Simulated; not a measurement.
# AgTe3, HSE06: a self-consistent calculation at fixed positions

Program: an electronic-structure code (development build), plane waves with its own PAW datasets. The cell is strained, with displaced atoms. It was generated, and needn't be a real material.

## Input

Lengths are in Å, energies in eV and positions fractional. Keys for the starting density, mixing and convergence are left out.

```yaml
crystal:
  lattice:
    - [4.404634, 2.575424, 1.776821]
    - [-4.370314, 2.513212, 1.780752]
    - [-0.036717, -5.087092, 1.776609]
  atoms:
    - { symbol: Ag, position: [0.994092, 0.026433, 0.014658] }
    - { symbol: Te, position: [0.499777, 0.996846, 0.500295] }
    - { symbol: Te, position: [0.532605, 0.537924, 0.027547] }
    - { symbol: Te, position: [0.982226, 0.48975, 0.513752] }
kpoints:
  mp_grid: { grid: [3, 3, 3], shift: [0, 0, 0] }
magnetization:
  spin_polarized: false
scf:
  occupations: { method: gaussian, width: 0.0523 }
hamiltonian:
  pseudopotentials: { kind: paw }
  xc: hse06
basis:
  ecutwfc: 420
```

## Result

The hybrid ran on the mesh above. Its free energy and density were then corrected to a 4×4×4 mesh, by adding the change that a PBE run showed between the two meshes.

- Free energy: -28546.6128 eV per cell, -7136.6532 eV per atom (its zero depends on the PAW datasets)
- Valence electrons: 67
- k-points at the start of the run: 14
- Spin: not polarised

Electrons near each atom are the smooth valence density's integral over a sphere (radii in Å: Ag 1.40, Te 1.40). The spheres may overlap, only waves up to 11 Å⁻¹ are summed, and the values aren't ionic charges.

| Atom | Electrons |
|---|---|
| Ag 1 | 17.89 |
| Te 2 | 13.99 |
| Te 3 | 13.98 |
| Te 4 | 13.98 |

Long-wave Fourier components of the smooth valence density, as the integral over the cell of the density times exp(-iG·r), in electrons:

| h k l | d, Å | Re | Im |
|---|---|---|---|
| 1 0 -1 | 4.428 | 3.54 | 0.06 |
| 1 -1 0 | 4.387 | 3.12 | 3.18 |
| 1 0 0 | 4.375 | 3.59 | 4.36 |
| 0 1 -1 | 4.374 | 3.26 | 1.20 |
| 0 0 1 | 4.371 | 3.23 | -2.43 |
| 0 1 0 | 4.361 | 3.60 | -0.25 |
| 1 -1 -1 | 3.110 | 41.0 | 6.87 |
| 1 1 -1 | 3.104 | 41.2 | -0.28 |
| 1 -1 1 | 3.083 | 41.4 | -0.47 |
| 2 -1 -1 | 2.551 | 2.16 | 5.68 |
| 2 0 -1 | 2.547 | 3.01 | -2.48 |
| 1 0 -2 | 2.545 | 2.50 | 3.50 |
| 1 1 -2 | 2.544 | 3.45 | -3.08 |
| 2 -1 0 | 2.533 | 2.89 | 2.60 |

This state isn't known to be the ground state.
